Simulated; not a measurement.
# Cs2N2O6, PBE: a self-consistent calculation at fixed positions

Program: an electronic-structure code (development build), plane waves with its own PAW datasets. The cell is strained, with displaced atoms. It was generated, and needn't be a real material.

## Input

Lengths are in Å, energies in eV and positions fractional. Keys for the starting density, mixing and convergence are left out.

```yaml
crystal:
  lattice:
    - [5.860029, 0.007894, -0.024071]
    - [0.006956, 5.094459, 0.09934]
    - [-0.020529, 0.096153, 4.94758]
  atoms:
    - { symbol: Cs, position: [0.001004, 0.48894, 0.565516] }
    - { symbol: Cs, position: [0.491022, 0.976136, 0.419218] }
    - { symbol: "N", position: [0.999495, 0.998474, 0.967529] }
    - { symbol: "N", position: [0.497991, 0.495003, 0.007735] }
    - { symbol: O, position: [0.161171, 0.001722, 0.856237] }
    - { symbol: O, position: [0.833753, 0.974891, 0.869896] }
    - { symbol: O, position: [0.668184, 0.532995, 0.116059] }
    - { symbol: O, position: [0.349557, 0.50185, 0.122216] }
    - { symbol: O, position: [0.004337, 0.964422, 0.239056] }
    - { symbol: O, position: [0.492999, 0.488734, 0.757094] }
kpoints:
  mp_grid: { grid: [3, 4, 4], shift: [0.5, 0.0, 0.0] }
magnetization:
  spin_polarized: false
scf:
  occupations: { method: fermi_dirac }
  lower_state_search: "off"
hamiltonian:
  pseudopotentials: { kind: paw }
  xc: pbe
basis:
  ecutwfc: 420
```

## Result

- Free energy: -15503.2005 eV per cell, -1550.3200 eV per atom (its zero depends on the PAW datasets)
- Energy extrapolated to zero smearing: -15503.2005 eV per cell
- Valence electrons: 64
- k-points at the start of the run: 26
- Spin: not polarised

Electrons near each atom are the smooth valence density's integral over a sphere (radii in Å: Cs 1.40, N 1.02, O 0.95). The spheres may overlap, only waves up to 11 Å⁻¹ are summed, and the values aren't ionic charges.

| Atom | Electrons |
|---|---|
| Cs 1 | 6.73 |
| Cs 2 | 6.74 |
| N 3 | 7.91 |
| N 4 | 8.27 |
| O 5 | 6.42 |
| O 6 | 6.44 |
| O 7 | 6.31 |
| O 8 | 6.61 |
| O 9 | 5.86 |
| O 10 | 6.07 |

Long-wave Fourier components of the smooth valence density, as the integral over the cell of the density times exp(-iG·r), in electrons:

| h k l | d, Å | Re | Im |
|---|---|---|---|
| 1 0 0 | 5.860 | -0.22 | -0.38 |
| 0 1 0 | 5.092 | -0.14 | 3.20 |
| 0 0 1 | 4.945 | 12.9 | 0.88 |
| 1 1 0 | 3.849 | 17.0 | 0.17 |
| 1 -1 0 | 3.838 | 20.2 | -0.76 |
| 1 0 -1 | 3.795 | -0.96 | -1.34 |
| 1 0 1 | 3.764 | -0.45 | 3.06 |
| 0 1 1 | 3.618 | 1.56 | 2.42 |
| 0 1 -1 | 3.480 | -2.59 | -0.52 |
| 1 -1 -1 | 3.084 | 19.7 | -1.54 |
| 1 1 1 | 3.073 | 17.0 | 1.87 |
| 1 1 -1 | 3.003 | 17.2 | -0.12 |
| 1 -1 1 | 2.982 | 18.6 | 0.56 |
| 2 0 0 | 2.930 | 12.1 | 0.77 |

This state isn't known to be the ground state.
